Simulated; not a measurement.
# HSnGaCa, a composed functional: a self-consistent calculation at fixed positions

Program: an electronic-structure code (development build), plane waves with its own PAW datasets. The cell matches entry 4124019 of the Crystallography Open Database, at 0.986 times its volume per atom.

## Input

Lengths are in Å, energies in eV and positions fractional. Keys for the starting density, mixing and convergence are left out.

```yaml
crystal:
  lattice:
    - [2.181968, 3.779276, 0.0]
    - [-2.181968, 3.779276, 0.0]
    - [0.0, 0.0, 4.943811]
  atoms:
    - { symbol: H, position: [0.6667, 0.6666, 0.964] }
    - { symbol: Sn, position: [0.3333, 0.3334, 0.4465] }
    - { symbol: Ga, position: [0.6667, 0.6666, 0.6164] }
    - { symbol: Ca, position: [0.0, 0.0, 0.0] }
kpoints:
  mp_grid: { grid: [5, 5, 4], shift: [0.0, 0.0, 0.5] }
magnetization:
  spin_polarized: false
scf:
  occupations: { method: fermi_dirac }
  lower_state_search: "off"
hamiltonian:
  pseudopotentials: { kind: paw }
  xc: { exchange: r2scan, correlation: pbe }
basis:
  ecutwfc: 500
```

## Result

- Free energy: -11667.5867 eV per cell, -2916.8967 eV per atom (its zero depends on the PAW datasets)
- Energy extrapolated to zero smearing: -11667.5861 eV per cell
- Valence electrons: 38
- k-points at the start of the run: 30
- Spin: not polarised

Electrons near each atom are the smooth valence density's integral over a sphere (radii in Å: H 0.66, Sn 1.40, Ga 1.40, Ca 1.40). The spheres may overlap, only waves up to 11 Å⁻¹ are summed, and the values aren't ionic charges.

| Atom | Electrons |
|---|---|
| H 1 | 0.67 |
| Sn 2 | 12.42 |
| Ga 3 | 12.24 |
| Ca 4 | 8.34 |

Long-wave Fourier components of the smooth valence density, as its integral over the cell times exp(-iG·r), in electrons:

| h k l | d, Å | Re | Im |
|---|---|---|---|
| 0 0 1 | 4.944 | -10.4 | 3.94 |
| 0 1 0 | 3.779 | -3.88 | 1.02 |
| 1 0 0 | 3.779 | -3.87 | 1.02 |
| 1 1 0 | 3.779 | -3.87 | -1.02 |
| 0 1 1 | 3.002 | 4.67 | -0.34 |
| 0 1 -1 | 3.002 | 20.2 | 3.14 |
| 1 0 1 | 3.002 | 4.66 | -0.34 |
| 1 0 -1 | 3.002 | 20.2 | 3.14 |
| 1 1 1 | 3.002 | 20.2 | -3.14 |
| 1 1 -1 | 3.002 | 4.66 | 0.34 |
| 0 0 2 | 2.472 | 11.4 | -3.67 |
| 1 2 0 | 2.182 | 17.7 | 0.00 |
| 1 -1 0 | 2.182 | 17.7 | 0.00 |
| 2 1 0 | 2.182 | 17.7 | 0.00 |

This state isn't known to be the ground state.
